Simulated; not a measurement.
# RbO2Yb, PBE: a self-consistent calculation at fixed positions

Program: an electronic-structure code (development build), plane waves with its own PAW datasets. The cell matches entry 1528052 of the Crystallography Open Database, at 1.049 times its volume per atom.

## Input

Lengths are in Å, energies in eV and positions fractional. Keys for the starting density, mixing and convergence are left out.

```yaml
crystal:
  lattice:
    - [1.732546, 3.000851, 0.0]
    - [-1.732546, 3.000851, 0.0]
    - [0.0, -2.000568, 6.516945]
  atoms:
    - { symbol: Rb, position: [0.0, 0.0, 0.0] }
    - { symbol: O, position: [0.223, 0.223, 0.669] }
    - { symbol: O, position: [0.777, 0.777, 0.331] }
    - { symbol: Yb, position: [0.5, 0.5, 0.5] }
kpoints:
  mp_grid: { grid: [6, 6, 3], shift: [0.5, 0.5, 0.0] }
magnetization:
  spin_polarized: false
scf:
  occupations: { method: fermi_dirac, width: 0.0103 }
  lower_state_search: "off"
hamiltonian:
  pseudopotentials: { kind: paw }
  xc: pbe
basis:
  ecutwfc: 420
```

## Result

- Free energy: -18201.3566 eV per cell, -4550.3392 eV per atom (its zero depends on the PAW datasets)
- Energy extrapolated to zero smearing: -18201.3538 eV per cell
- Valence electrons: 45
- k-points at the start of the run: 33
- Spin: not polarised

Electrons near each atom are the smooth valence density's integral over a sphere (radii in Å: Rb 1.40, O 0.95, Yb 1.40). The spheres may overlap, only waves up to 11 Å⁻¹ are summed, and the values aren't ionic charges.

| Atom | Electrons |
|---|---|
| Rb 1 | 7.52 |
| O 2 | 5.65 |
| O 3 | 5.65 |
| Yb 4 | 22.18 |

Long-wave Fourier components of the smooth valence density, as the integral over the cell of the density times exp(-iG·r), in electrons:

| h k l | d, Å | Re | Im |
|---|---|---|---|
| 0 0 1 | 6.517 | -20.0 | 0.00 |
| 0 0 2 | 3.259 | 16.6 | 0.00 |
| 1 1 -1 | 2.966 | -10.6 | 0.00 |
| 0 1 0 | 2.966 | -10.6 | 0.00 |
| 1 0 0 | 2.966 | -10.6 | 0.00 |
| 0 1 -1 | 2.869 | 11.5 | 0.00 |
| 1 1 0 | 2.869 | 11.5 | 0.00 |
| 1 0 -1 | 2.869 | 11.5 | 0.00 |
| 0 1 1 | 2.557 | 24.4 | 0.00 |
| 1 1 -2 | 2.557 | 24.4 | 0.00 |
| 1 0 1 | 2.557 | 24.4 | 0.00 |
| 0 1 -2 | 2.381 | -5.51 | 0.00 |
| 1 1 1 | 2.381 | -5.51 | 0.00 |
| 1 0 -2 | 2.381 | -5.51 | 0.00 |

This state isn't known to be the ground state.
